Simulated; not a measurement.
# BaPd2C2, a composed functional: a self-consistent calculation at fixed positions

Program: an electronic-structure code (development build), plane waves with its own PAW datasets. The cell is a known structure type with other elements put in, at an estimated volume. It was generated, and needn't be a real material.

## Input

Lengths are in Å, energies in eV and positions fractional. Keys for the starting density, mixing and convergence are left out.

```yaml
crystal:
  lattice:
    - [-2.573782, 2.555764, 0.0]
    - [0.0, 2.555764, 5.941443]
    - [2.573782, 2.555764, 0.0]
  atoms:
    - { symbol: Ba, position: [0.0, 0.0, 0.0] }
    - { symbol: Pd, position: [0.75, 0.5, 0.25] }
    - { symbol: Pd, position: [0.25, 0.5, 0.75] }
    - { symbol: C, position: [0.64583, 0.70834, 0.64583] }
    - { symbol: C, position: [0.35417, 0.29166, 0.35417] }
kpoints:
  mp_grid: { grid: [5, 3, 5], shift: [0.0, 0.5, 0.0] }
magnetization:
  spin_polarized: false
scf:
  occupations: { method: fermi_dirac }
  lower_state_search: "off"
hamiltonian:
  pseudopotentials: { kind: paw }
  xc: { exchange: { slater: 0.7, rpbe: 0.3 }, correlation: lyp }
basis:
  ecutwfc: 420
```

## Result

- Free energy: -19957.5757 eV per cell, -3991.5151 eV per atom (its zero depends on the PAW datasets)
- Energy extrapolated to zero smearing: -19957.5010 eV per cell
- Valence electrons: 54
- k-points at the start of the run: 24
- Spin: not polarised

Electrons near each atom are the smooth valence density's integral over a sphere (radii in Å: Ba 1.40, Pd 1.40, C 1.06). The spheres may overlap, only waves up to 11 Å⁻¹ are summed, and the values aren't ionic charges.

| Atom | Electrons |
|---|---|
| Ba 1 | 7.42 |
| Pd 2 | 17.73 |
| Pd 3 | 17.73 |
| C 4 | 3.53 |
| C 5 | 3.53 |

Long-wave Fourier components of the smooth valence density, as its integral over the cell times exp(-iG·r), in electrons:

| h k l | d, Å | Re | Im |
|---|---|---|---|
| 0 1 0 | 5.941 | -26.3 | 0.00 |
| 0 0 1 | 3.469 | 1.04 | 0.00 |
| 0 1 1 | 3.469 | 1.04 | 0.00 |
| 1 0 0 | 3.469 | 1.04 | 0.00 |
| 1 1 0 | 3.469 | 1.04 | 0.00 |
| 0 2 0 | 2.971 | 22.2 | 0.00 |
| 0 1 -1 | 2.675 | 6.23 | 0.00 |
| 0 2 1 | 2.675 | 6.23 | 0.00 |
| 1 2 0 | 2.675 | 6.23 | 0.00 |
| 1 -1 0 | 2.675 | 6.23 | 0.00 |
| 1 0 -1 | 2.574 | -13.9 | 0.00 |
| 1 1 1 | 2.556 | -13.9 | 0.00 |
| 1 1 -1 | 2.362 | 19.6 | 0.00 |
| 1 -1 -1 | 2.362 | 19.6 | 0.00 |

This state isn't known to be the ground state.
